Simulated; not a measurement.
# S4Li8, PBE: a self-consistent calculation at fixed positions

Program: an electronic-structure code (development build), plane waves with its own PAW datasets. The cell is strained, with displaced atoms. It was generated, and needn't be a real material.

## Input

Lengths are in Å, energies in eV and positions fractional. Keys for the starting density, mixing and convergence are left out.

```yaml
crystal:
  lattice:
    - [-2.747965, 0.085126, 2.844898]
    - [2.799565, -5.4654, 2.726245]
    - [2.638616, 5.474704, 2.905802]
  atoms:
    - { symbol: S, position: [0.963609, 0.017632, 0.978194] }
    - { symbol: S, position: [0.019004, 0.483545, 0.510454] }
    - { symbol: S, position: [0.428446, 0.011304, 0.537038] }
    - { symbol: S, position: [0.469521, 0.523005, 0.049091] }
    - { symbol: Li, position: [0.010651, 0.149131, 0.413135] }
    - { symbol: Li, position: [0.952836, 0.659119, 0.915437] }
    - { symbol: Li, position: [0.550474, 0.071449, 0.909833] }
    - { symbol: Li, position: [0.502296, 0.637655, 0.399782] }
    - { symbol: Li, position: [0.961751, 0.351566, 0.116186] }
    - { symbol: Li, position: [0.979569, 0.88171, 0.623614] }
    - { symbol: Li, position: [0.555881, 0.367346, 0.645688] }
    - { symbol: Li, position: [0.448962, 0.901193, 0.12136] }
kpoints:
  mp_grid: { grid: [5, 3, 3], shift: [0.5, 0.0, 0.5] }
magnetization:
  spin_polarized: false
scf:
  occupations: { method: fermi_dirac }
  lower_state_search: "off"
hamiltonian:
  pseudopotentials: { kind: paw }
  xc: pbe
basis:
  ecutwfc: 420
```

## Result

- Free energy: -5259.1308 eV per cell, -438.2609 eV per atom (its zero depends on the PAW datasets)
- Energy extrapolated to zero smearing: -5259.1308 eV per cell
- Valence electrons: 48
- k-points at the start of the run: 23
- Spin: not polarised

Electrons near each atom are the smooth valence density's integral over a sphere (radii in Å: S 1.32, Li 1.40). The spheres may overlap, only waves up to 11 Å⁻¹ are summed, and the values aren't ionic charges.

| Atom | Electrons |
|---|---|
| S 1 | 5.64 |
| S 2 | 5.47 |
| S 3 | 5.49 |
| S 4 | 5.43 |
| Li 5 | 3.23 |
| Li 6 | 2.99 |
| Li 7 | 3.82 |
| Li 8 | 3.13 |
| Li 9 | 3.23 |
| Li 10 | 3.35 |
| Li 11 | 3.08 |
| Li 12 | 2.96 |

Long-wave Fourier components of the smooth valence density, as its integral over the cell times exp(-iG·r), in electrons:

| h k l | d, Å | Re | Im |
|---|---|---|---|
| 0 0 1 | 6.366 | 0.30 | 0.86 |
| 0 1 0 | 6.359 | 1.42 | -0.54 |
| 0 1 -1 | 5.466 | 1.13 | -1.69 |
| 1 0 0 | 3.950 | 0.51 | 0.04 |
| 0 1 1 | 3.912 | 0.93 | 3.87 |
| 1 0 1 | 3.440 | -1.95 | 3.48 |
| 1 1 0 | 3.360 | 0.72 | -2.17 |
| 1 -1 0 | 3.351 | -0.81 | 1.02 |
| 0 1 -2 | 3.305 | 1.89 | -1.64 |
| 0 2 -1 | 3.302 | 1.84 | -2.43 |
| 1 0 -1 | 3.279 | 0.95 | 1.38 |
| 1 -1 1 | 3.270 | 9.89 | 1.85 |
| 0 0 2 | 3.183 | 14.1 | -3.31 |
| 0 2 0 | 3.179 | 11.3 | -0.80 |

This state isn't known to be the ground state.
